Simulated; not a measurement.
# Cu2Ga2Se4, LDA: a self-consistent calculation at fixed positions

Program: an electronic-structure code (development build), plane waves with its own PAW datasets. The cell is a known structure type with other elements put in, at an estimated volume. It was generated, and needn't be a real material.

## Input

Lengths are in Å, energies in eV and positions fractional. Keys for the starting density, mixing and convergence are left out.

```yaml
crystal:
  lattice:
    - [0.0, 5.905394, 0.0]
    - [5.905394, 0.0, 0.0]
    - [2.952697, 2.952697, -5.362761]
  atoms:
    - { symbol: Cu, position: [0.0, 0.0, 0.0] }
    - { symbol: Cu, position: [0.75, 0.25, 0.5] }
    - { symbol: Ga, position: [0.5, 0.5, 0.0] }
    - { symbol: Ga, position: [0.25, 0.75, 0.5] }
    - { symbol: Se, position: [0.375, 0.4133, 0.75] }
    - { symbol: Se, position: [0.5867, 0.125, 0.25] }
    - { symbol: Se, position: [0.875, 0.8367, 0.75] }
    - { symbol: Se, position: [0.1633, 0.625, 0.25] }
kpoints:
  mp_grid: { grid: [4, 4, 4], shift: [0.0, 0.0, 0.5] }
magnetization:
  spin_polarized: false
scf:
  occupations: { method: cold, width: 0.0252 }
  lower_state_search: "off"
hamiltonian:
  pseudopotentials: { kind: paw }
  xc: lda
basis:
  ecutwfc: 420
```

## Result

- Free energy: -42060.5280 eV per cell, -5257.5660 eV per atom (its zero depends on the PAW datasets)
- Energy extrapolated to zero smearing: -42060.5280 eV per cell
- Valence electrons: 128
- k-points at the start of the run: 11
- Spin: not polarised

Electrons near each atom are the smooth valence density's integral over a sphere (radii in Å: Cu 1.40, Ga 1.40, Se 1.40). The spheres may overlap, only waves up to 11 Å⁻¹ are summed, and the values aren't ionic charges.

| Atom | Electrons |
|---|---|
| Cu 1 | 18.21 |
| Cu 2 | 18.21 |
| Ga 3 | 12.30 |
| Ga 4 | 12.30 |
| Se 5 | 15.12 |
| Se 6 | 15.12 |
| Se 7 | 15.12 |
| Se 8 | 15.12 |

Long-wave Fourier components of the smooth valence density, as its integral over the cell times exp(-iG·r), in electrons:

| h k l | d, Å | Re | Im |
|---|---|---|---|
| 0 1 0 | 5.173 | 1.38 | -1.38 |
| 1 0 0 | 5.173 | 1.38 | 1.38 |
| 0 1 1 | 5.173 | 1.38 | 1.38 |
| 1 0 1 | 5.173 | 1.38 | -1.38 |
| 1 1 0 | 3.295 | 49.2 | 44.7 |
| 1 -1 1 | 3.295 | 49.2 | 44.7 |
| 1 -1 -1 | 3.295 | 49.2 | -44.7 |
| 1 1 2 | 3.295 | 49.2 | -44.7 |
| 0 1 -1 | 3.058 | 9.34 | 9.34 |
| 1 0 -1 | 3.058 | 9.34 | -9.34 |
| 0 1 2 | 3.058 | 9.34 | -9.34 |
| 1 0 2 | 3.058 | 9.34 | 9.34 |
| 0 2 1 | 2.953 | 6.26 | 0.00 |
| 2 0 1 | 2.953 | 6.26 | 0.00 |

This state isn't known to be the ground state.
